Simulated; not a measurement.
# YbAg2, a composed functional: a self-consistent calculation at fixed positions

Program: an electronic-structure code (development build), plane waves with its own PAW datasets. The cell is a known structure type with other elements put in, at an estimated volume. It was generated, and needn't be a real material.

## Input

Lengths are in Å, energies in eV and positions fractional. Keys for the starting density, mixing and convergence are left out.

```yaml
crystal:
  lattice:
    - [0.0, 3.59135687, 0.0]
    - [3.59135687, 0.0, 0.0]
    - [1.79567844, 1.79567844, -4.47968842]
  atoms:
    - { symbol: Yb, position: [0.0, 0.0, 0.0] }
    - { symbol: Ag, position: [0.327, 0.327, 0.346] }
    - { symbol: Ag, position: [0.673, 0.673, 0.654] }
kpoints:
  mp_grid: { grid: [5, 5, 4], shift: [0.0, 0.0, 0.5] }
magnetization:
  spin_polarized: false
scf:
  occupations: { method: gaussian, width: 0.0125 }
  lower_state_search: "off"
hamiltonian:
  pseudopotentials: { kind: paw }
  xc:
    exchange: { pbe: { weight: 1.0, kappa: 1.08, mu: 0.2171 } }
    correlation: pbesol
basis:
  ecutwfc: 420
```

## Result

- Free energy: -29015.2583 eV per cell, -9671.7528 eV per atom (its zero depends on the PAW datasets)
- Energy extrapolated to zero smearing: -29015.2581 eV per cell
- Valence electrons: 62
- k-points at the start of the run: 30
- Spin: not polarised

Electrons near each atom are the smooth valence density's integral over a sphere (radii in Å: Yb 1.40, Ag 1.40). The spheres may overlap, only waves up to 11 Å⁻¹ are summed, and the values aren't ionic charges.

| Atom | Electrons |
|---|---|
| Yb 1 | 22.18 |
| Ag 2 | 18.21 |
| Ag 3 | 18.21 |

Long-wave Fourier components of the smooth valence density, as its integral over the cell times exp(-iG·r), in electrons:

| h k l | d, Å | Re | Im |
|---|---|---|---|
| 0 0 1 | 4.480 | 2.02 | 0.00 |
| 0 1 0 | 3.333 | 4.79 | 0.00 |
| 0 1 1 | 3.333 | 4.79 | 0.00 |
| 1 0 0 | 3.333 | 4.79 | 0.00 |
| 1 0 1 | 3.333 | 4.79 | 0.00 |
| 1 1 1 | 2.539 | 36.7 | 0.00 |
| 1 -1 0 | 2.539 | 36.7 | 0.00 |
| 0 1 2 | 2.296 | 33.2 | 0.00 |
| 0 1 -1 | 2.296 | 33.2 | 0.00 |
| 1 0 2 | 2.296 | 33.2 | 0.00 |
| 1 0 -1 | 2.296 | 33.2 | 0.00 |
| 0 0 2 | 2.240 | 6.39 | 0.00 |
| 1 1 0 | 2.209 | 2.49 | 0.00 |
| 1 -1 1 | 2.209 | 2.49 | 0.00 |

This state isn't known to be the ground state.
